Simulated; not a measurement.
# F6K2Ir, PBE: a self-consistent calculation at fixed positions

Program: an electronic-structure code (development build), plane waves with its own PAW datasets. The cell is disordered. It was generated, and needn't be a real material.

## Input

Lengths are in Å, energies in eV and positions fractional. Keys for the starting density, mixing and convergence are left out.

```yaml
crystal:
  lattice:
    - [5.45294, 0.595933, -0.640166]
    - [0.213008, 4.626807, 0.47602]
    - [0.66407, -1.0415, 5.737962]
  atoms:
    - { symbol: F, position: [0.193687, 0.427083, 0.915058] }
    - { symbol: F, position: [0.434093, 0.498486, 0.203093] }
    - { symbol: F, position: [0.555942, 0.963374, 0.016574] }
    - { symbol: F, position: [0.237254, 0.876775, 0.185586] }
    - { symbol: F, position: [0.409586, 0.665129, 0.933976] }
    - { symbol: F, position: [0.61257, 0.349123, 0.96411] }
    - { symbol: K, position: [0.938953, 0.428094, 0.306363] }
    - { symbol: K, position: [0.979862, 0.952517, 0.786571] }
    - { symbol: Ir, position: [0.475583, 0.154959, 0.501935] }
kpoints:
  mp_grid: { grid: [4, 4, 3], shift: [0.5, 0.0, 0.0] }
magnetization:
  spin_polarized: false
scf:
  occupations: { method: fermi_dirac, width: 0.1464 }
  lower_state_search: "off"
hamiltonian:
  pseudopotentials: { kind: paw }
  xc: pbe
basis:
  ecutwfc: 420
```

## Result

- Free energy: -19843.5374 eV per cell, -2204.8375 eV per atom (its zero depends on the PAW datasets)
- Energy extrapolated to zero smearing: -19843.2153 eV per cell
- Valence electrons: 77
- k-points at the start of the run: 24
- Spin: not polarised

Electrons near each atom are the smooth valence density's integral over a sphere (radii in Å: F 0.96, K 1.40, Ir 1.40). The spheres may overlap, only waves up to 11 Å⁻¹ are summed, and the values aren't ionic charges.

| Atom | Electrons |
|---|---|
| F 1 | 6.60 |
| F 2 | 6.56 |
| F 3 | 6.52 |
| F 4 | 6.59 |
| F 5 | 6.56 |
| F 6 | 6.58 |
| K 7 | 7.84 |
| K 8 | 7.86 |
| Ir 9 | 15.28 |

Long-wave Fourier components of the smooth valence density, as the integral over the cell of the density times exp(-iG·r), in electrons:

| h k l | d, Å | Re | Im |
|---|---|---|---|
| 0 0 1 | 5.854 | 13.8 | -5.21 |
| 1 0 0 | 5.468 | -19.8 | -10.9 |
| 0 1 0 | 4.599 | -0.27 | -8.77 |
| 1 0 -1 | 4.018 | 0.33 | -7.73 |
| 1 0 1 | 3.974 | -5.62 | 0.15 |
| 1 1 0 | 3.789 | 4.03 | 8.86 |
| 0 1 -1 | 3.744 | -8.76 | 4.61 |
| 0 1 1 | 3.501 | -7.75 | 17.9 |
| 1 -1 0 | 3.300 | -7.93 | -3.75 |
| 1 1 -1 | 3.279 | 21.9 | -4.73 |
| 1 1 1 | 3.092 | 4.69 | -2.68 |
| 1 -1 1 | 2.929 | -1.54 | 22.7 |
| 0 0 2 | 2.927 | 9.47 | 8.31 |
| 1 -1 -1 | 2.823 | 6.18 | 5.92 |

This state isn't known to be the ground state.
